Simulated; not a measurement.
# AlTiCu2, PBE: a self-consistent calculation at fixed positions

Program: an electronic-structure code (development build), plane waves with its own PAW datasets. The cell is strained, with displaced atoms. It was generated, and needn't be a real material.

## Input

Lengths are in Å, energies in eV and positions fractional. Keys for the starting density, mixing and convergence are left out.

```yaml
crystal:
  lattice:
    - [-0.011249, 3.004111, 3.021056]
    - [2.876665, 0.066176, 2.943631]
    - [2.857928, 2.907949, 0.084914]
  atoms:
    - { symbol: Al, position: [0.999892, 0.00786, 0.995637] }
    - { symbol: Ti, position: [0.516494, 0.502341, 0.492227] }
    - { symbol: Cu, position: [0.238499, 0.248629, 0.254998] }
    - { symbol: Cu, position: [0.771124, 0.738548, 0.741855] }
kpoints:
  mp_grid: { grid: [5, 5, 6], shift: [0.0, 0.0, 0.5] }
magnetization:
  spin_polarized: false
scf:
  occupations: { method: fermi_dirac }
  lower_state_search: "off"
hamiltonian:
  pseudopotentials: { kind: paw }
  xc: pbe
basis:
  ecutwfc: 420
```

## Result

- Free energy: -16288.3888 eV per cell, -4072.0972 eV per atom (its zero depends on the PAW datasets)
- Energy extrapolated to zero smearing: -16288.3644 eV per cell
- Valence electrons: 53
- k-points at the start of the run: 75
- Spin: not polarised

Electrons near each atom are the smooth valence density's integral over a sphere (radii in Å: Al 1.40, Ti 1.40, Cu 1.40). The spheres may overlap, only waves up to 11 Å⁻¹ are summed, and the values aren't ionic charges.

| Atom | Electrons |
|---|---|
| Al 1 | 2.64 |
| Ti 2 | 11.28 |
| Cu 3 | 19.03 |
| Cu 4 | 19.03 |

Long-wave Fourier components of the smooth valence density, as the integral over the cell of the density times exp(-iG·r), in electrons:

| h k l | d, Å | Re | Im |
|---|---|---|---|
| 1 0 0 | 3.431 | -4.00 | 0.75 |
| 1 1 1 | 3.413 | -8.08 | 0.53 |
| 0 1 0 | 3.314 | -8.06 | 0.04 |
| 0 0 1 | 3.285 | -8.31 | -0.38 |
| 1 1 0 | 2.937 | -21.2 | -1.18 |
| 1 0 1 | 2.920 | -21.1 | 0.21 |
| 0 1 1 | 2.873 | -21.0 | -1.20 |
| 2 1 1 | 2.130 | 28.6 | -1.13 |
| 1 -1 0 | 2.058 | 27.7 | -2.06 |
| 1 2 1 | 2.057 | 27.9 | 0.99 |
| 1 0 -1 | 2.050 | 27.6 | -1.66 |
| 1 1 2 | 2.037 | 27.7 | 0.58 |
| 0 1 -1 | 2.015 | 27.4 | 0.40 |
| 2 1 0 | 1.794 | -7.77 | 0.99 |

This state isn't known to be the ground state.
